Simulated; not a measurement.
# S8B4Ba2, PBE: a self-consistent calculation at fixed positions

Program: an electronic-structure code (development build), plane waves with its own PAW datasets. The cell is a crystal's, with a point defect. It was generated, and needn't be a real material.

## Input

Lengths are in Å, energies in eV and positions fractional. Keys for the starting density, mixing and convergence are left out.

```yaml
crystal:
  lattice:
    - [6.722619, -0.002195, -0.017552]
    - [3.363902, -7.978793, 0.029495]
    - [2.196919, 0.026744, -5.677241]
  atoms:
    - { symbol: S, position: [0.285402, 0.025681, 0.760786] }
    - { symbol: S, position: [0.303558, 0.975441, 0.263404] }
    - { symbol: B, position: [0.870927, 0.733622, 0.630621] }
    - { symbol: B, position: [0.601136, 0.263392, 0.123055] }
    - { symbol: B, position: [0.4551, 0.037374, 0.946006] }
    - { symbol: S, position: [0.489725, 0.962742, 0.43597] }
    - { symbol: S, position: [0.425576, 0.276667, 0.95246] }
    - { symbol: S, position: [0.696148, 0.725483, 0.445013] }
    - { symbol: Ba, position: [0.891018, 0.305764, 0.54146] }
    - { symbol: Ba, position: [0.199908, 0.696899, 0.037541] }
    - { symbol: B, position: [0.685427, 0.095835, 0.332057] }
    - { symbol: S, position: [0.787763, 0.896963, 0.832239] }
    - { symbol: S, position: [0.148115, 0.568385, 0.579723] }
    - { symbol: S, position: [0.716082, 0.430403, 0.072677] }
kpoints:
  mp_grid: { grid: [3, 3, 3], shift: [0.0, 0.0, 0.5] }
magnetization:
  spin_polarized: false
scf:
  occupations: { method: fermi_dirac }
  lower_state_search: "off"
hamiltonian:
  pseudopotentials: { kind: paw }
  xc: pbe
basis:
  ecutwfc: 420
```

## Result

- Free energy: -19743.0961 eV per cell, -1410.2212 eV per atom (its zero depends on the PAW datasets)
- Energy extrapolated to zero smearing: -19743.0053 eV per cell
- Valence electrons: 80
- k-points at the start of the run: 14
- Spin: not polarised

Electrons near each atom are the smooth valence density's integral over a sphere (radii in Å: S 1.32, B 1.15, Ba 1.40). The spheres may overlap, only waves up to 11 Å⁻¹ are summed, and the values aren't ionic charges.

| Atom | Electrons |
|---|---|
| S 1 | 5.75 |
| S 2 | 5.85 |
| B 3 | 3.26 |
| B 4 | 3.14 |
| B 5 | 3.08 |
| S 6 | 6.48 |
| S 7 | 5.59 |
| S 8 | 5.67 |
| Ba 9 | 7.32 |
| Ba 10 | 7.32 |
| B 11 | 2.61 |
| S 12 | 5.61 |
| S 13 | 5.46 |
| S 14 | 5.45 |

Long-wave Fourier components of the smooth valence density, as the integral over the cell of the density times exp(-iG·r), in electrons:

| h k l | d, Å | Re | Im |
|---|---|---|---|
| 0 1 0 | 7.977 | 7.14 | 2.13 |
| 1 1 0 | 5.838 | -6.82 | 0.41 |
| 1 0 0 | 5.822 | -5.96 | 1.06 |
| 0 0 1 | 5.671 | -0.61 | 1.12 |
| 1 0 1 | 5.005 | -6.41 | -0.32 |
| 1 1 1 | 4.989 | 6.06 | 4.98 |
| 0 1 -1 | 4.644 | -0.44 | -2.85 |
| 0 1 1 | 4.601 | -1.85 | -2.50 |
| 1 2 0 | 4.062 | -16.3 | -9.62 |
| 1 -1 0 | 4.046 | -13.6 | -8.50 |
| 0 2 0 | 3.989 | -0.14 | 2.72 |
| 1 -1 1 | 3.751 | 0.53 | -5.49 |
| 1 2 1 | 3.730 | 0.61 | 6.95 |
| 1 1 -1 | 3.521 | 12.2 | 11.6 |

This state isn't known to be the ground state.
